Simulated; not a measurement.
# ReCaSr2O6, PBEsol +U with spin-orbit coupling: a self-consistent calculation at fixed positions

Program: an electronic-structure code (development build), plane waves with its own PAW datasets. The cell is a known structure type with other elements put in, at an estimated volume. It was generated, and needn't be a real material.

## Input

Lengths are in Å, energies in eV and positions fractional. Keys for the starting density, mixing and convergence are left out.

```yaml
crystal:
  lattice:
    - [0.0, 4.1663015, 4.1663015]
    - [4.1663015, 0.0, 4.1663015]
    - [4.1663015, 4.1663015, 0.0]
  atoms:
    - { symbol: Re, position: [0.0, 0.0, 0.0] }
    - { symbol: Ca, position: [0.5, 0.5, 0.5] }
    - { symbol: Sr, position: [0.25, 0.25, 0.25] }
    - { symbol: Sr, position: [0.75, 0.75, 0.75] }
    - { symbol: O, position: [0.77362398, 0.22637602, 0.22637602] }
    - { symbol: O, position: [0.22637602, 0.77362398, 0.77362398] }
    - { symbol: O, position: [0.22637602, 0.77362398, 0.22637602] }
    - { symbol: O, position: [0.77362398, 0.22637602, 0.77362398] }
    - { symbol: O, position: [0.22637602, 0.22637602, 0.77362398] }
    - { symbol: O, position: [0.77362398, 0.77362398, 0.22637602] }
kpoints:
  mp_grid: { grid: [4, 4, 4], shift: [0.0, 0.0, 0.0] }
magnetization:
  noncollinear: true
  spin_orbit: true
scf:
  occupations: { method: fermi_dirac }
hamiltonian:
  pseudopotentials: { kind: paw_fr }
  xc: pbesol
  hubbard:
    projectors: all-electron-ortho-atomic
    sites: [{ species: Re, l: d, u_eff: 2.66 }]
basis:
  ecutwfc: 420
```

## Result

- Free energy: -22914.7967 eV per cell, -2291.4797 eV per atom (its zero depends on the PAW datasets)
- Energy extrapolated to zero smearing: -22914.7318 eV per cell
- Valence electrons: 81
- k-points at the start of the run: 8
- Spin: spinor wavefunctions, with every site's spin moment under 0.01 μB

Electrons near each atom are the smooth valence density's integral over a sphere (radii in Å: Re 1.40, Ca 1.40, Sr 1.40, O 0.95). The spheres may overlap, only waves up to 11 Å⁻¹ are summed, and the values aren't ionic charges.

| Atom | Electrons |
|---|---|
| Re 1 | 15.07 |
| Ca 2 | 8.82 |
| Sr 3 | 7.94 |
| Sr 4 | 7.94 |
| O 5 | 5.72 |
| O 6 | 5.72 |
| O 7 | 5.72 |
| O 8 | 5.72 |
| O 9 | 5.72 |
| O 10 | 5.72 |

Eigenvalues of the Hubbard occupation matrices (spin and orbital together):

- Re 1 5d: 0.40 0.40 0.43 0.43 0.43 0.43 0.56 0.56 0.56 0.56

Long-wave Fourier components of the smooth valence density, as its integral over the cell times exp(-iG·r), in electrons:

| h k l | d, Å | Re | Im |
|---|---|---|---|
| 0 0 1 | 4.811 | 8.47 | 0.00 |
| 0 1 0 | 4.811 | 8.47 | 0.00 |
| 1 0 0 | 4.811 | 8.47 | 0.00 |
| 1 1 1 | 4.811 | 8.47 | 0.00 |
| 0 1 1 | 4.166 | 16.0 | 0.00 |
| 1 0 1 | 4.166 | 16.0 | 0.00 |
| 1 1 0 | 4.166 | 16.0 | 0.00 |
| 0 1 -1 | 2.946 | 14.3 | 0.00 |
| 1 0 -1 | 2.946 | 14.3 | 0.00 |
| 1 1 2 | 2.946 | 14.3 | 0.00 |
| 1 -1 0 | 2.946 | 14.3 | 0.00 |
| 1 2 1 | 2.946 | 14.3 | 0.00 |
| 2 1 1 | 2.946 | 14.3 | 0.00 |
| 0 1 2 | 2.512 | 0.61 | 0.00 |

A later search on this cell and these settings reached a state 6.7 meV per atom lower, so the state above isn't the ground state.
